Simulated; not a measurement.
# Ge2Zn2P3, PBEsol: a self-consistent calculation at fixed positions

Program: an electronic-structure code (development build), plane waves with its own PAW datasets. The cell is a crystal's, with a point defect. It was generated, and needn't be a real material.

## Input

Lengths are in Å, energies in eV and positions fractional. Keys for the starting density, mixing and convergence are left out.

```yaml
crystal:
  lattice:
    - [0.00673, 5.331125, 0.02168]
    - [5.278883, 0.00673, 0.012611]
    - [2.630381, 2.647565, -5.196798]
  atoms:
    - { symbol: Ge, position: [0.553369, 0.493049, 0.987242] }
    - { symbol: Ge, position: [0.304763, 0.728886, 0.479916] }
    - { symbol: Zn, position: [0.033821, 0.009905, 0.977177] }
    - { symbol: Zn, position: [0.756031, 0.317875, 0.455338] }
    - { symbol: P, position: [0.354636, 0.454765, 0.752461] }
    - { symbol: P, position: [0.620898, 0.14224, 0.216561] }
    - { symbol: P, position: [0.83583, 0.845787, 0.788001] }
kpoints:
  mp_grid: { grid: [4, 4, 4], shift: [0.0, 0.5, 0.0] }
magnetization:
  spin_polarized: false
scf:
  occupations: { method: fermi_dirac }
  lower_state_search: "off"
hamiltonian:
  pseudopotentials: { kind: paw }
  xc: pbesol
total_charge: -2
basis:
  ecutwfc: 420
```

## Result

- Free energy: -17268.2954 eV per cell, -2466.8993 eV per atom (its zero depends on the PAW datasets)
- Energy extrapolated to zero smearing: -17268.2477 eV per cell
- Valence electrons: 69
- k-points at the start of the run: 32
- Spin: not polarised

Electrons near each atom are the smooth valence density's integral over a sphere (radii in Å: Ge 1.40, Zn 1.40, P 1.39). The spheres may overlap, only waves up to 11 Å⁻¹ are summed, and the values aren't ionic charges.

| Atom | Electrons |
|---|---|
| Ge 1 | 14.12 |
| Ge 2 | 13.74 |
| Zn 3 | 11.52 |
| Zn 4 | 11.26 |
| P 5 | 5.42 |
| P 6 | 5.24 |
| P 7 | 5.06 |

Long-wave Fourier components of the smooth valence density, as its integral over the cell times exp(-iG·r), in electrons:

| h k l | d, Å | Re | Im |
|---|---|---|---|
| 0 0 1 | 5.214 | 1.99 | 1.55 |
| 1 0 0 | 4.762 | -7.46 | 3.35 |
| 1 0 1 | 4.731 | 5.66 | 6.99 |
| 0 1 0 | 4.719 | -6.67 | 0.58 |
| 0 1 1 | 4.701 | -0.46 | -5.20 |
| 1 1 1 | 3.756 | -2.53 | -0.13 |
| 1 -1 0 | 3.746 | 3.11 | -2.59 |
| 1 1 0 | 3.061 | 34.9 | -5.43 |
| 1 -1 -1 | 3.046 | 34.9 | -16.5 |
| 1 -1 1 | 3.039 | 32.2 | 4.17 |
| 1 1 2 | 3.034 | 36.1 | -5.31 |
| 1 0 -1 | 2.922 | -0.33 | 1.25 |
| 0 1 -1 | 2.909 | 6.66 | -2.84 |
| 1 0 2 | 2.901 | -4.87 | -0.07 |

This state isn't known to be the ground state.
